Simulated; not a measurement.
# GeO4Ca2, a composed functional: a self-consistent calculation at fixed positions

Program: an electronic-structure code (development build), plane waves with its own PAW datasets. The cell is strained, with displaced atoms. It was generated, and needn't be a real material.

## Input

Lengths are in Å, energies in eV and positions fractional. Keys for the starting density, mixing and convergence are left out.

```yaml
crystal:
  lattice:
    - [0.061021, 3.743367, -0.035528]
    - [3.680814, 0.061021, -0.027134]
    - [1.91448, 1.95923, -5.932429]
  atoms:
    - { symbol: Ge, position: [0.992138, 0.032658, 0.011352] }
    - { symbol: O, position: [0.200132, 0.146274, 0.65624] }
    - { symbol: O, position: [0.83555, 0.842857, 0.300732] }
    - { symbol: O, position: [0.029669, 0.497219, 0.986542] }
    - { symbol: O, position: [0.519825, 0.008952, 0.008359] }
    - { symbol: Ca, position: [0.366822, 0.341883, 0.280541] }
    - { symbol: Ca, position: [0.675417, 0.677649, 0.700691] }
kpoints:
  mp_grid: { grid: [3, 3, 2], shift: [0, 0, 0] }
magnetization:
  spin_polarized: false
scf:
  occupations: { method: fermi_dirac, width: 0.0239 }
hamiltonian:
  pseudopotentials: { kind: paw }
  xc: { exchange: pbe, correlation: pbe, exx: { coeff: 0.359 } }
basis:
  ecutwfc: 420
```

## Result

The hybrid ran on the mesh above. Its free energy and density were then corrected to a 5×5×3 mesh, by adding the change that a PBE run showed between the two meshes.

- Free energy: -10208.7601 eV per cell, -1458.3943 eV per atom (its zero depends on the PAW datasets)
- Valence electrons: 58
- k-points at the start of the run: 10
- Spin: not polarised

Electrons near each atom are the smooth valence density's integral over a sphere (radii in Å: Ge 1.40, O 0.95, Ca 1.40). The spheres may overlap, only waves up to 11 Å⁻¹ are summed, and the values aren't ionic charges.

| Atom | Electrons |
|---|---|
| Ge 1 | 15.33 |
| O 2 | 5.71 |
| O 3 | 5.86 |
| O 4 | 5.97 |
| O 5 | 5.91 |
| Ca 6 | 8.58 |
| Ca 7 | 8.46 |

Long-wave Fourier components of the smooth valence density, as its integral over the cell times exp(-iG·r), in electrons:

| h k l | d, Å | Re | Im |
|---|---|---|---|
| 0 0 1 | 5.900 | 14.5 | -1.58 |
| 1 0 1 | 3.586 | 8.41 | 0.98 |
| 1 0 0 | 3.547 | 7.16 | 0.67 |
| 0 1 1 | 3.527 | 5.42 | -3.02 |
| 0 1 0 | 3.498 | 9.55 | -1.91 |
| 0 0 2 | 2.950 | 3.15 | -3.73 |
| 1 0 2 | 2.737 | 9.99 | -1.39 |
| 0 1 2 | 2.706 | 8.93 | -6.67 |
| 1 0 -1 | 2.686 | 9.83 | 0.53 |
| 0 1 -1 | 2.668 | 10.2 | -1.27 |
| 1 1 1 | 2.667 | 18.6 | -1.53 |
| 1 -1 0 | 2.581 | 18.0 | 1.49 |
| 1 1 2 | 2.452 | -2.98 | -1.95 |
| 1 1 0 | 2.409 | -7.19 | 1.18 |

This state isn't known to be the ground state.
